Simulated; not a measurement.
# Cl4, PBE: a self-consistent calculation at fixed positions

Program: an electronic-structure code (development build), plane waves with its own PAW datasets. The cell is a known structure type with other elements put in, at an estimated volume. It was generated, and needn't be a real material.

## Input

Lengths are in Å, energies in eV and positions fractional. Keys for the starting density, mixing and convergence are left out.

```yaml
crystal:
  lattice:
    - [-3.163015, 0.0, 2.124484]
    - [0.0, -8.270311, 0.0]
    - [3.163015, 0.0, 2.124484]
  atoms:
    - { symbol: Cl, position: [0.135, 0.89, 0.135] }
    - { symbol: Cl, position: [0.635, 0.61, 0.635] }
    - { symbol: Cl, position: [0.865, 0.11, 0.865] }
    - { symbol: Cl, position: [0.365, 0.39, 0.365] }
kpoints:
  mp_grid: { grid: [5, 2, 5], shift: [0.5, 0.0, 0.5] }
magnetization:
  spin_polarized: false
scf:
  occupations: { method: fermi_dirac }
  lower_state_search: "off"
hamiltonian:
  pseudopotentials: { kind: paw }
  xc: pbe
basis:
  ecutwfc: 420
```

## Result

- Free energy: -4317.7032 eV per cell, -1079.4258 eV per atom (its zero depends on the PAW datasets)
- Energy extrapolated to zero smearing: -4317.7031 eV per cell
- Valence electrons: 28
- k-points at the start of the run: 18
- Spin: not polarised

Electrons near each atom are the smooth valence density's integral over a sphere (radii in Å: Cl 1.28). The spheres may overlap, only waves up to 11 Å⁻¹ are summed, and the values aren't ionic charges.

| Atom | Electrons |
|---|---|
| Cl 1 | 6.05 |
| Cl 2 | 6.05 |
| Cl 3 | 6.05 |
| Cl 4 | 6.05 |

Long-wave Fourier components of the smooth valence density, as its integral over the cell times exp(-iG·r), in electrons:

| h k l | d, Å | Re | Im |
|---|---|---|---|
| 0 2 0 | 4.135 | 3.63 | 0.00 |
| 0 1 1 | 3.244 | 7.56 | 0.00 |
| 0 1 -1 | 3.244 | 7.56 | 0.00 |
| 1 1 0 | 3.244 | 7.56 | 0.00 |
| 1 -1 0 | 3.244 | 7.56 | 0.00 |
| 1 0 -1 | 3.163 | 14.2 | 0.00 |
| 0 2 1 | 2.684 | 8.45 | 0.00 |
| 0 2 -1 | 2.684 | -8.45 | 0.00 |
| 1 2 0 | 2.684 | 8.45 | 0.00 |
| 1 -2 0 | 2.684 | -8.45 | 0.00 |
| 1 2 -1 | 2.512 | 1.96 | 0.00 |
| 1 -2 -1 | 2.512 | 1.96 | 0.00 |
| 0 3 1 | 2.172 | -2.69 | 0.00 |
| 0 3 -1 | 2.172 | -2.69 | 0.00 |

This state isn't known to be the ground state.
